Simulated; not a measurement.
# InSeBr3, r2SCAN with spin-orbit coupling: a self-consistent calculation at fixed positions

Program: an electronic-structure code (development build), plane waves with its own PAW datasets. The cell is a known structure type with other elements put in, then strained and with its atoms displaced. It was generated, and needn't be a real material.

## Input

Lengths are in Å, energies in eV and positions fractional. Keys for the starting density, mixing and convergence are left out.

```yaml
crystal:
  lattice:
    - [5.386701, 0.156094, -0.066059]
    - [0.156094, 5.484412, -0.067539]
    - [-0.066059, -0.067539, 5.440578]
  atoms:
    - { symbol: In, position: [0.496005, 0.49744, 0.48936] }
    - { symbol: Se, position: [0.989823, 0.990821, 0.003275] }
    - { symbol: Br, position: [0.99125, 0.497772, 0.507] }
    - { symbol: Br, position: [0.512481, 0.99815, 0.509011] }
    - { symbol: Br, position: [0.509177, 0.507419, 0.008189] }
kpoints:
  mp_grid: { grid: [4, 4, 4], shift: [0.0, 0.0, 0.5] }
magnetization:
  noncollinear: true
  spin_orbit: true
scf:
  occupations: { method: cold, width: 0.0348 }
hamiltonian:
  pseudopotentials: { kind: paw_fr }
  xc: r2scan
basis:
  ecutwfc: 500
```

## Result

- Free energy: -19445.4754 eV per cell, -3889.0951 eV per atom (its zero depends on the PAW datasets)
- Energy extrapolated to zero smearing: -19445.4750 eV per cell
- Valence electrons: 50
- k-points at the start of the run: 32
- Spin: spinor wavefunctions, with every site's spin moment under 0.01 μB

Electrons near each atom are the smooth valence density's integral over a sphere (radii in Å: In 1.40, Se 1.40, Br 1.40). The spheres may overlap, only waves up to 11 Å⁻¹ are summed, and the values aren't ionic charges.

| Atom | Electrons |
|---|---|
| In 1 | 11.25 |
| Se 2 | 14.46 |
| Br 3 | 6.08 |
| Br 4 | 6.04 |
| Br 5 | 6.07 |

Long-wave Fourier components of the smooth valence density, as its integral over the cell times exp(-iG·r), in electrons:

| h k l | d, Å | Re | Im |
|---|---|---|---|
| 0 1 0 | 5.476 | -1.83 | 0.87 |
| 0 0 1 | 5.438 | -1.77 | -0.74 |
| 1 0 0 | 5.379 | -1.76 | 1.64 |
| 1 1 0 | 3.952 | 17.1 | 1.43 |
| 0 1 -1 | 3.905 | 17.1 | 0.43 |
| 1 0 -1 | 3.870 | 17.0 | 0.18 |
| 0 1 1 | 3.814 | 17.0 | 1.66 |
| 1 0 1 | 3.780 | 16.9 | 1.20 |
| 1 -1 0 | 3.733 | 16.9 | 0.30 |
| 1 1 -1 | 3.250 | 13.0 | 1.99 |
| 1 1 1 | 3.146 | 12.5 | -0.51 |
| 1 -1 -1 | 3.078 | 12.2 | 1.03 |
| 1 -1 1 | 3.077 | 12.2 | -1.37 |
| 0 2 0 | 2.738 | 24.0 | 1.29 |

A later search on this cell and these settings reached a lower state, so the state above isn't the ground state.
